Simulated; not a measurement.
# PrGe2Os2, a composed functional: a self-consistent calculation at fixed positions

Program: an electronic-structure code (development build), plane waves with its own PAW datasets. The cell is a known structure type with other elements put in, then strained and with its atoms displaced. It was generated, and needn't be a real material.

## Input

Lengths are in Å, energies in eV and positions fractional. Keys for the starting density, mixing and convergence are left out.

```yaml
crystal:
  lattice:
    - [-0.010898, 4.260765, -0.011559]
    - [4.227207, -0.010898, -0.007005]
    - [2.116475, 2.138663, -5.029257]
  atoms:
    - { symbol: Pr, position: [0.981, 9.9e-05, 0.000541] }
    - { symbol: Ge, position: [0.445271, 0.404995, 0.188704] }
    - { symbol: Ge, position: [0.599564, 0.646287, 0.749468] }
    - { symbol: Os, position: [0.742833, 0.259775, 0.506767] }
    - { symbol: Os, position: [0.24716, 0.744466, 0.479514] }
kpoints:
  mp_grid: { grid: [5, 5, 4], shift: [0.0, 0.0, 0.5] }
magnetization:
  spin_polarized: false
scf:
  occupations: { method: fermi_dirac }
  lower_state_search: "off"
hamiltonian:
  pseudopotentials: { kind: paw }
  xc: { exchange: { rpw86: 0.78, b88: 0.22 }, correlation: pbe }
basis:
  ecutwfc: 420
```

## Result

- Free energy: -38533.7342 eV per cell, -7706.7468 eV per atom (its zero depends on the PAW datasets)
- Energy extrapolated to zero smearing: -38533.5501 eV per cell
- Valence electrons: 73
- k-points at the start of the run: 50
- Spin: not polarised

Electrons near each atom are the smooth valence density's integral over a sphere (radii in Å: Pr 1.40, Ge 1.40, Os 1.40). The spheres may overlap, only waves up to 11 Å⁻¹ are summed, and the values aren't ionic charges.

| Atom | Electrons |
|---|---|
| Pr 1 | 10.45 |
| Ge 2 | 13.51 |
| Ge 3 | 13.73 |
| Os 4 | 14.88 |
| Os 5 | 14.88 |

Long-wave Fourier components of the smooth valence density, as its integral over the cell times exp(-iG·r), in electrons:

| h k l | d, Å | Re | Im |
|---|---|---|---|
| 0 0 1 | 5.020 | -12.0 | -0.26 |
| 1 0 1 | 3.930 | -7.81 | 0.05 |
| 1 0 0 | 3.914 | -12.1 | 3.66 |
| 0 1 1 | 3.901 | -7.21 | -0.52 |
| 0 1 0 | 3.891 | -9.23 | 2.57 |
| 1 -1 0 | 3.009 | 6.04 | 0.24 |
| 1 1 1 | 2.993 | 6.59 | -2.54 |
| 1 0 2 | 2.639 | 18.2 | 3.65 |
| 0 1 2 | 2.628 | 8.30 | 1.39 |
| 1 0 -1 | 2.625 | 10.8 | -1.15 |
| 0 1 -1 | 2.620 | 12.8 | -3.27 |
| 1 -1 1 | 2.582 | 18.0 | 1.53 |
| 1 -1 -1 | 2.579 | 27.1 | -0.83 |
| 1 1 2 | 2.578 | 20.0 | 2.13 |

This state isn't known to be the ground state.
